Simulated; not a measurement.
# Ru4Pr4Mn2, PBE: a self-consistent calculation at fixed positions

Program: an electronic-structure code (development build), plane waves with its own PAW datasets. The cell is a known structure type with other elements put in, at an estimated volume. It was generated, and needn't be a real material.

## Input

Lengths are in Å, energies in eV and positions fractional. Keys for the starting density, mixing and convergence are left out.

```yaml
crystal:
  lattice:
    - [7.391738, 0.0, 0.0]
    - [0.0, 7.391738, 0.0]
    - [0.0, 0.0, 3.739899]
  atoms:
    - { symbol: Ru, position: [0.38158, 0.88158, 0.0] }
    - { symbol: Ru, position: [0.11842, 0.38158, 0.0] }
    - { symbol: Ru, position: [0.61842, 0.11842, 0.0] }
    - { symbol: Ru, position: [0.88158, 0.61842, 0.0] }
    - { symbol: Pr, position: [0.17634, 0.67634, 0.5] }
    - { symbol: Pr, position: [0.32366, 0.17634, 0.5] }
    - { symbol: Pr, position: [0.82366, 0.32366, 0.5] }
    - { symbol: Pr, position: [0.67634, 0.82366, 0.5] }
    - { symbol: Mn, position: [0.0, 0.0, 0.0] }
    - { symbol: Mn, position: [0.5, 0.5, 0.0] }
kpoints:
  mp_grid: { grid: [3, 3, 5], shift: [0.5, 0.5, 0.0] }
magnetization:
  spin_polarized: false
scf:
  occupations: { method: methfessel_paxton, width: 0.1946 }
  lower_state_search: "off"
hamiltonian:
  pseudopotentials: { kind: paw }
  xc: pbe
basis:
  ecutwfc: 420
```

## Result

- Free energy: -59046.4585 eV per cell, -5904.6459 eV per atom (its zero depends on the PAW datasets)
- Energy extrapolated to zero smearing: -59046.5020 eV per cell
- Valence electrons: 146
- k-points at the start of the run: 9
- Spin: not polarised

Electrons near each atom are the smooth valence density's integral over a sphere (radii in Å: Ru 1.40, Pr 1.40, Mn 1.40). The spheres may overlap, only waves up to 11 Å⁻¹ are summed, and the values aren't ionic charges.

| Atom | Electrons |
|---|---|
| Ru 1 | 15.28 |
| Ru 2 | 15.28 |
| Ru 3 | 15.28 |
| Ru 4 | 15.28 |
| Pr 5 | 10.60 |
| Pr 6 | 10.60 |
| Pr 7 | 10.60 |
| Pr 8 | 10.60 |
| Mn 9 | 14.11 |
| Mn 10 | 14.11 |

Long-wave Fourier components of the smooth valence density, as its integral over the cell times exp(-iG·r), in electrons:

| h k l | d, Å | Re | Im |
|---|---|---|---|
| 1 1 0 | 5.227 | -10.4 | 0.00 |
| 1 -1 0 | 5.227 | -10.4 | 0.00 |
| 0 0 1 | 3.740 | 40.0 | 0.00 |
| 0 2 0 | 3.696 | 9.60 | 0.00 |
| 2 0 0 | 3.696 | 9.60 | 0.00 |
| 1 2 0 | 3.306 | 10.2 | 0.00 |
| 1 -2 0 | 3.306 | -10.2 | 0.00 |
| 2 1 0 | 3.306 | -10.2 | 0.00 |
| 2 -1 0 | 3.306 | 10.2 | 0.00 |
| 1 1 1 | 3.042 | 4.26 | 0.00 |
| 1 1 -1 | 3.042 | 4.26 | 0.00 |
| 1 -1 1 | 3.042 | 4.26 | 0.00 |
| 1 -1 -1 | 3.042 | 4.26 | 0.00 |
| 0 2 1 | 2.629 | 32.5 | 0.00 |

This state isn't known to be the ground state.
